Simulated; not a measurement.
# O4Cu4Li4, a composed functional: a self-consistent calculation at fixed positions

Program: an electronic-structure code (development build), plane waves with its own PAW datasets. The cell matches entry 1536947 of the Crystallography Open Database, at 1.026 times its volume per atom.

## Input

Lengths are in Å, energies in eV and positions fractional. Keys for the starting density, mixing and convergence are left out.

```yaml
crystal:
  lattice:
    - [-4.29403292, 4.29403292, 1.92106782]
    - [4.29403292, -4.29403292, 1.92106782]
    - [4.29403292, 4.29403292, -1.92106782]
  atoms:
    - { symbol: O, position: [0.0, 0.3071, 0.3071] }
    - { symbol: O, position: [0.3071, 0.0, 0.3071] }
    - { symbol: O, position: [0.0, 0.6929, 0.6929] }
    - { symbol: O, position: [0.6929, 0.0, 0.6929] }
    - { symbol: Cu, position: [0.1569, 0.1569, 0.3138] }
    - { symbol: Cu, position: [0.1569, 0.8431, 0.0] }
    - { symbol: Cu, position: [0.8431, 0.8431, 0.6862] }
    - { symbol: Cu, position: [0.8431, 0.1569, 0.0] }
    - { symbol: Li, position: [0.1376, 0.5, 0.6376] }
    - { symbol: Li, position: [0.5, 0.8624, 0.3624] }
    - { symbol: Li, position: [0.8624, 0.5, 0.3624] }
    - { symbol: Li, position: [0.5, 0.1376, 0.6376] }
kpoints:
  mp_grid: { grid: [5, 5, 3], shift: [0.0, 0.0, 0.0] }
magnetization:
  spin_polarized: false
scf:
  occupations: { method: fermi_dirac }
  lower_state_search: "off"
hamiltonian:
  pseudopotentials: { kind: paw }
  xc: { exchange: { rpw86: 0.78, pbe: 0.22 }, correlation: lda }
basis:
  ecutwfc: 420
```

## Result

- Free energy: -29876.6127 eV per cell, -2489.7177 eV per atom (its zero depends on the PAW datasets)
- Energy extrapolated to zero smearing: -29876.6127 eV per cell
- Valence electrons: 112
- k-points at the start of the run: 24
- Spin: not polarised

Electrons near each atom are the smooth valence density's integral over a sphere (radii in Å: O 0.95, Cu 1.40, Li 1.40). The spheres may overlap, only waves up to 11 Å⁻¹ are summed, and the values aren't ionic charges.

| Atom | Electrons |
|---|---|
| O 1 | 5.77 |
| O 2 | 5.77 |
| O 3 | 5.77 |
| O 4 | 5.77 |
| Cu 5 | 18.97 |
| Cu 6 | 18.97 |
| Cu 7 | 18.97 |
| Cu 8 | 18.97 |
| Li 9 | 3.53 |
| Li 10 | 3.53 |
| Li 11 | 3.53 |
| Li 12 | 3.53 |

Long-wave Fourier components of the smooth valence density, as its integral over the cell times exp(-iG·r), in electrons:

| h k l | d, Å | Re | Im |
|---|---|---|---|
| 0 0 1 | 6.073 | 6.89 | 0.00 |
| 1 -1 0 | 6.073 | 6.89 | 0.00 |
| 1 -1 1 | 4.294 | -19.3 | 0.00 |
| 1 -1 -1 | 4.294 | -19.3 | 0.00 |
| 0 1 0 | 3.507 | 39.2 | 0.00 |
| 0 1 -1 | 3.507 | 39.2 | 0.00 |
| 1 0 0 | 3.507 | 39.2 | 0.00 |
| 1 0 -1 | 3.507 | 39.2 | 0.00 |
| 0 0 2 | 3.036 | -5.84 | 0.00 |
| 2 -2 0 | 3.036 | -5.83 | 0.00 |
| 0 1 1 | 2.716 | -18.4 | 0.00 |
| 0 1 -2 | 2.716 | -18.4 | 0.00 |
| 1 0 1 | 2.716 | -18.4 | 0.00 |
| 1 0 -2 | 2.716 | -18.4 | 0.00 |

This state isn't known to be the ground state.
